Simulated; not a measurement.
# Mn4Si4, r2SCAN: a self-consistent calculation at fixed positions

Program: an electronic-structure code (development build), plane waves with its own PAW datasets. The cell is strained, with displaced atoms. It was generated, and needn't be a real material.

## Input

Lengths are in Å, energies in eV and positions fractional. Keys for the starting density, mixing and convergence are left out.

```yaml
crystal:
  lattice:
    - [4.543133, -0.050734, -0.081484]
    - [-0.050734, 4.484917, -0.024526]
    - [-0.081484, -0.024526, 4.474572]
  atoms:
    - { symbol: Mn, position: [0.152987, 0.134927, 0.133452] }
    - { symbol: Mn, position: [0.363364, 0.861232, 0.629808] }
    - { symbol: Mn, position: [0.624156, 0.349383, 0.869485] }
    - { symbol: Mn, position: [0.85439, 0.629933, 0.363789] }
    - { symbol: Si, position: [0.844672, 0.848043, 0.83388] }
    - { symbol: Si, position: [0.648884, 0.142343, 0.345669] }
    - { symbol: Si, position: [0.349628, 0.652864, 0.147423] }
    - { symbol: Si, position: [0.156382, 0.358061, 0.654416] }
kpoints:
  mp_grid: { grid: [4, 4, 4], shift: [0.0, 0.0, 0.0] }
magnetization:
  spin_polarized: false
scf:
  occupations: { method: cold, width: 0.0102 }
  lower_state_search: "off"
hamiltonian:
  pseudopotentials: { kind: paw }
  xc: r2scan
basis:
  ecutwfc: 500
```

## Result

- Free energy: -18173.5736 eV per cell, -2271.6967 eV per atom (its zero depends on the PAW datasets)
- Energy extrapolated to zero smearing: -18173.5735 eV per cell
- Valence electrons: 76
- k-points at the start of the run: 36
- Spin: not polarised

Electrons near each atom are the smooth valence density's integral over a sphere (radii in Å: Mn 1.40, Si 1.40). The spheres may overlap, only waves up to 11 Å⁻¹ are summed, and the values aren't ionic charges.

| Atom | Electrons |
|---|---|
| Mn 1 | 15.28 |
| Mn 2 | 15.34 |
| Mn 3 | 15.30 |
| Mn 4 | 15.27 |
| Si 5 | 4.00 |
| Si 6 | 4.06 |
| Si 7 | 4.04 |
| Si 8 | 4.03 |

Long-wave Fourier components of the smooth valence density, as its integral over the cell times exp(-iG·r), in electrons:

| h k l | d, Å | Re | Im |
|---|---|---|---|
| 1 0 0 | 4.540 | -2.48 | -1.05 |
| 0 1 0 | 4.484 | 0.45 | -0.67 |
| 0 0 1 | 4.472 | 0.05 | -0.35 |
| 1 0 -1 | 3.245 | -0.93 | 17.3 |
| 1 -1 0 | 3.227 | -0.04 | -20.2 |
| 0 1 -1 | 3.185 | 0.27 | -20.8 |
| 1 1 0 | 3.155 | -1.07 | -18.0 |
| 0 1 1 | 3.148 | 0.74 | -19.4 |
| 1 0 1 | 3.130 | -0.39 | -18.8 |
| 1 -1 -1 | 2.639 | 12.6 | 13.7 |
| 1 1 -1 | 2.619 | 12.7 | -13.5 |
| 1 -1 1 | 2.595 | 10.2 | -15.7 |
| 1 1 1 | 2.538 | 8.45 | 16.9 |
| 2 0 0 | 2.270 | -6.52 | 0.15 |

This state isn't known to be the ground state.
